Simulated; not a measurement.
# Ga2Se4Tl2, a composed functional +U: a self-consistent calculation at fixed positions

Program: an electronic-structure code (development build), plane waves with its own PAW datasets. The cell is a known structure type with other elements put in, then strained and with its atoms displaced. It was generated, and needn't be a real material.

## Input

Lengths are in Å, energies in eV and positions fractional. Keys for the starting density, mixing and convergence are left out.

```yaml
crystal:
  lattice:
    - [-0.023997, 0.03825, 6.689591]
    - [4.081564, -4.132966, 3.306581]
    - [4.115551, 4.142956, -3.336045]
  atoms:
    - { symbol: Ga, position: [0.739247, 0.516866, 0.490332] }
    - { symbol: Ga, position: [0.26259, 0.465971, 0.498136] }
    - { symbol: Se, position: [0.686628, 0.518019, 0.835837] }
    - { symbol: Se, position: [0.169047, 0.162322, 0.49953] }
    - { symbol: Se, position: [0.349873, 0.495812, 0.176802] }
    - { symbol: Se, position: [0.834472, 0.843868, 0.510686] }
    - { symbol: Tl, position: [0.262441, 0.9991, 0.993365] }
    - { symbol: Tl, position: [0.779461, 0.98022, 0.018829] }
kpoints:
  mp_grid: { grid: [4, 3, 3], shift: [0.5, 0.0, 0.0] }
magnetization:
  spin_polarized: false
scf:
  occupations: { method: fermi_dirac }
  lower_state_search: "off"
hamiltonian:
  pseudopotentials: { kind: paw }
  xc: { exchange: { b88: 0.6, slater: 0.4 }, correlation: pbesol }
  hubbard:
    projectors: all-electron-ortho-atomic
    sites: [{ species: Ga, l: d, u_eff: 2.6 }]
basis:
  ecutwfc: 420
```

## Result

- Free energy: -51891.7911 eV per cell, -6486.4739 eV per atom (its zero depends on the PAW datasets)
- Energy extrapolated to zero smearing: -51891.7903 eV per cell
- Valence electrons: 116
- k-points at the start of the run: 18
- Spin: not polarised

Electrons near each atom are the smooth valence density's integral over a sphere (radii in Å: Ga 1.40, Se 1.40, Tl 1.40). The spheres may overlap, only waves up to 11 Å⁻¹ are summed, and the values aren't ionic charges.

| Atom | Electrons |
|---|---|
| Ga 1 | 11.94 |
| Ga 2 | 11.82 |
| Se 3 | 14.89 |
| Se 4 | 14.92 |
| Se 5 | 14.94 |
| Se 6 | 14.88 |
| Tl 7 | 11.13 |
| Tl 8 | 11.14 |

Eigenvalues of the Hubbard occupation matrices (for one spin):

- Ga 1 3d: 1.00 1.00 1.00 1.00 1.00
- Ga 2 3d: 1.00 1.00 1.00 1.00 1.00

Long-wave Fourier components of the smooth valence density, as its integral over the cell times exp(-iG·r), in electrons:

| h k l | d, Å | Re | Im |
|---|---|---|---|
| 0 0 1 | 5.844 | -16.5 | -1.25 |
| 0 1 0 | 5.830 | -14.4 | 1.12 |
| 1 0 0 | 5.241 | -0.31 | 1.32 |
| 1 0 -1 | 5.201 | 2.30 | -1.37 |
| 1 1 -1 | 5.183 | -1.78 | 2.02 |
| 1 1 0 | 5.164 | -3.12 | -1.58 |
| 0 1 -1 | 4.157 | 14.5 | 2.07 |
| 0 1 1 | 4.098 | 10.1 | 4.14 |
| 2 1 -1 | 3.345 | 11.8 | -3.27 |
| 1 -1 0 | 3.259 | 41.4 | -1.28 |
| 1 0 1 | 3.255 | -30.8 | 3.77 |
| 1 1 -2 | 3.236 | -39.4 | 1.39 |
| 1 -1 -1 | 3.235 | -36.8 | -0.28 |
| 1 0 -2 | 3.226 | 30.6 | -0.14 |

This state isn't known to be the ground state.
